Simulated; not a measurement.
# Pb2N2Al8, a composed functional: a self-consistent calculation at fixed positions

Program: an electronic-structure code (development build), plane waves with its own PAW datasets. The cell is a known structure type with other elements put in, at an estimated volume. It was generated, and needn't be a real material.

## Input

Lengths are in Å, energies in eV and positions fractional. Keys for the starting density, mixing and convergence are left out.

```yaml
crystal:
  lattice:
    - [0.0, 5.851894, 0.0]
    - [5.851894, 0.0, 0.0]
    - [2.925947, 2.925947, -6.474921]
  atoms:
    - { symbol: Pb, position: [0.5, 0.5, 0.0] }
    - { symbol: Pb, position: [0.25, 0.75, 0.5] }
    - { symbol: "N", position: [0.0, 0.0, 0.0] }
    - { symbol: "N", position: [0.75, 0.25, 0.5] }
    - { symbol: Al, position: [0.1843, 0.3343, 0.8588] }
    - { symbol: Al, position: [0.0843, 0.2069, 0.3588] }
    - { symbol: Al, position: [0.9569, 0.8069, 0.8588] }
    - { symbol: Al, position: [0.5569, 0.4343, 0.3588] }
    - { symbol: Al, position: [0.5657, 0.9157, 0.6412] }
    - { symbol: Al, position: [0.6657, 0.0431, 0.1412] }
    - { symbol: Al, position: [0.7931, 0.4431, 0.6412] }
    - { symbol: Al, position: [0.1931, 0.8157, 0.1412] }
kpoints:
  mp_grid: { grid: [4, 4, 3], shift: [0.5, 0.5, 0.5] }
magnetization:
  spin_polarized: false
scf:
  occupations: { method: gaussian, width: 0.0539 }
  lower_state_search: "off"
hamiltonian:
  pseudopotentials: { kind: paw }
  xc: { exchange: { b88: 0.42, rpbe: 0.58 }, correlation: vwn5 }
basis:
  ecutwfc: 420
```

## Result

- Free energy: -29270.4554 eV per cell, -2439.2046 eV per atom (its zero depends on the PAW datasets)
- Energy extrapolated to zero smearing: -29270.4531 eV per cell
- Valence electrons: 62
- k-points at the start of the run: 24
- Spin: not polarised

Electrons near each atom are the smooth valence density's integral over a sphere (radii in Å: Pb 1.40, N 1.02, Al 1.40). The spheres may overlap, only waves up to 11 Å⁻¹ are summed, and the values aren't ionic charges.

| Atom | Electrons |
|---|---|
| Pb 1 | 12.35 |
| Pb 2 | 12.35 |
| N 3 | 5.12 |
| N 4 | 5.12 |
| Al 5 | 2.26 |
| Al 6 | 2.26 |
| Al 7 | 2.26 |
| Al 8 | 2.26 |
| Al 9 | 2.26 |
| Al 10 | 2.26 |
| Al 11 | 2.26 |
| Al 12 | 2.26 |

Long-wave Fourier components of the smooth valence density, as its integral over the cell times exp(-iG·r), in electrons:

| h k l | d, Å | Re | Im |
|---|---|---|---|
| 0 1 0 | 5.333 | -5.95 | 5.95 |
| 0 1 1 | 5.333 | -5.95 | -5.95 |
| 1 0 0 | 5.333 | -5.93 | -5.93 |
| 1 0 1 | 5.333 | -5.95 | 5.95 |
| 1 1 0 | 3.487 | 24.6 | 0.00 |
| 1 1 2 | 3.487 | 24.7 | 0.00 |
| 1 -1 1 | 3.487 | 24.7 | 0.00 |
| 1 -1 -1 | 3.487 | 24.7 | 0.00 |
| 0 1 2 | 3.474 | -3.05 | 3.05 |
| 0 1 -1 | 3.474 | -3.07 | -3.07 |
| 1 0 2 | 3.474 | -3.06 | -3.06 |
| 1 0 -1 | 3.474 | -3.06 | 3.06 |
| 0 0 2 | 3.237 | 22.5 | 0.00 |
| 0 2 1 | 2.926 | 20.2 | 0.00 |

This state isn't known to be the ground state.
